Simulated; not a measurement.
# Ta2Si4O10, a composed functional: a self-consistent calculation at fixed positions

Program: an electronic-structure code (development build), plane waves with its own PAW datasets. The cell is a known structure type with other elements put in, at an estimated volume. It was generated, and needn't be a real material.

## Input

Lengths are in Å, energies in eV and positions fractional. Keys for the starting density, mixing and convergence are left out.

```yaml
crystal:
  lattice:
    - [3.189694, 4.111038, 0.0]
    - [3.189694, -4.111038, 0.0]
    - [2.746038, 0.0, -6.037075]
  atoms:
    - { symbol: Ta, position: [0.3205, 0.6795, 0.75] }
    - { symbol: Ta, position: [0.6795, 0.3205, 0.25] }
    - { symbol: Si, position: [0.0, 0.0, 0.0] }
    - { symbol: Si, position: [0.0, 0.0, 0.5] }
    - { symbol: Si, position: [0.3234, 0.6766, 0.25] }
    - { symbol: Si, position: [0.6766, 0.3234, 0.75] }
    - { symbol: O, position: [0.0649, 0.9351, 0.75] }
    - { symbol: O, position: [0.9351, 0.0649, 0.25] }
    - { symbol: O, position: [0.3539, 0.2503, 0.9087] }
    - { symbol: O, position: [0.7497, 0.6461, 0.5913] }
    - { symbol: O, position: [0.6461, 0.7497, 0.0913] }
    - { symbol: O, position: [0.2503, 0.3539, 0.4087] }
    - { symbol: O, position: [0.2995, 0.8843, 0.3982] }
    - { symbol: O, position: [0.1157, 0.7005, 0.1018] }
    - { symbol: O, position: [0.7005, 0.1157, 0.6018] }
    - { symbol: O, position: [0.8843, 0.2995, 0.8982] }
kpoints:
  mp_grid: { grid: [4, 4, 3], shift: [0.0, 0.0, 0.0] }
magnetization:
  spin_polarized: false
scf:
  occupations: { method: cold, width: 0.0167 }
  lower_state_search: "off"
hamiltonian:
  pseudopotentials: { kind: paw }
  xc: { exchange: r2scan, correlation: pbe }
basis:
  ecutwfc: 500
```

## Result

- Free energy: -28135.1228 eV per cell, -1758.4452 eV per atom (its zero depends on the PAW datasets)
- Energy extrapolated to zero smearing: -28135.1226 eV per cell
- Valence electrons: 102
- k-points at the start of the run: 17
- Spin: not polarised

Electrons near each atom are the smooth valence density's integral over a sphere (radii in Å: Ta 1.40, Si 1.40, O 0.95). The spheres may overlap, only waves up to 11 Å⁻¹ are summed, and the values aren't ionic charges.

| Atom | Electrons |
|---|---|
| Ta 1 | 11.26 |
| Ta 2 | 11.26 |
| Si 3 | 6.05 |
| Si 4 | 6.05 |
| Si 5 | 7.13 |
| Si 6 | 7.13 |
| O 7 | 6.01 |
| O 8 | 6.01 |
| O 9 | 5.97 |
| O 10 | 5.97 |
| O 11 | 5.97 |
| O 12 | 5.97 |
| O 13 | 5.96 |
| O 14 | 5.96 |
| O 15 | 5.96 |
| O 16 | 5.96 |

Long-wave Fourier components of the smooth valence density, as its integral over the cell times exp(-iG·r), in electrons:

| h k l | d, Å | Re | Im |
|---|---|---|---|
| 0 1 0 | 4.743 | 2.14 | 0.00 |
| 1 0 0 | 4.743 | 2.14 | 0.00 |
| 0 1 1 | 4.552 | -9.53 | 0.00 |
| 1 0 1 | 4.552 | 9.53 | 0.00 |
| 1 -1 0 | 4.111 | -3.87 | 0.00 |
| 1 -1 1 | 3.398 | -2.28 | 0.00 |
| 1 -1 -1 | 3.398 | 2.28 | 0.00 |
| 0 1 -1 | 3.236 | 1.95 | 0.00 |
| 1 0 -1 | 3.236 | -1.95 | 0.00 |
| 0 1 2 | 3.058 | 16.1 | 0.00 |
| 1 0 2 | 3.058 | 16.1 | 0.00 |
| 0 0 2 | 3.018 | -10.1 | 0.00 |
| 1 1 0 | 2.903 | 17.8 | 0.00 |
| 1 1 2 | 2.733 | -18.0 | 0.00 |

This state isn't known to be the ground state.
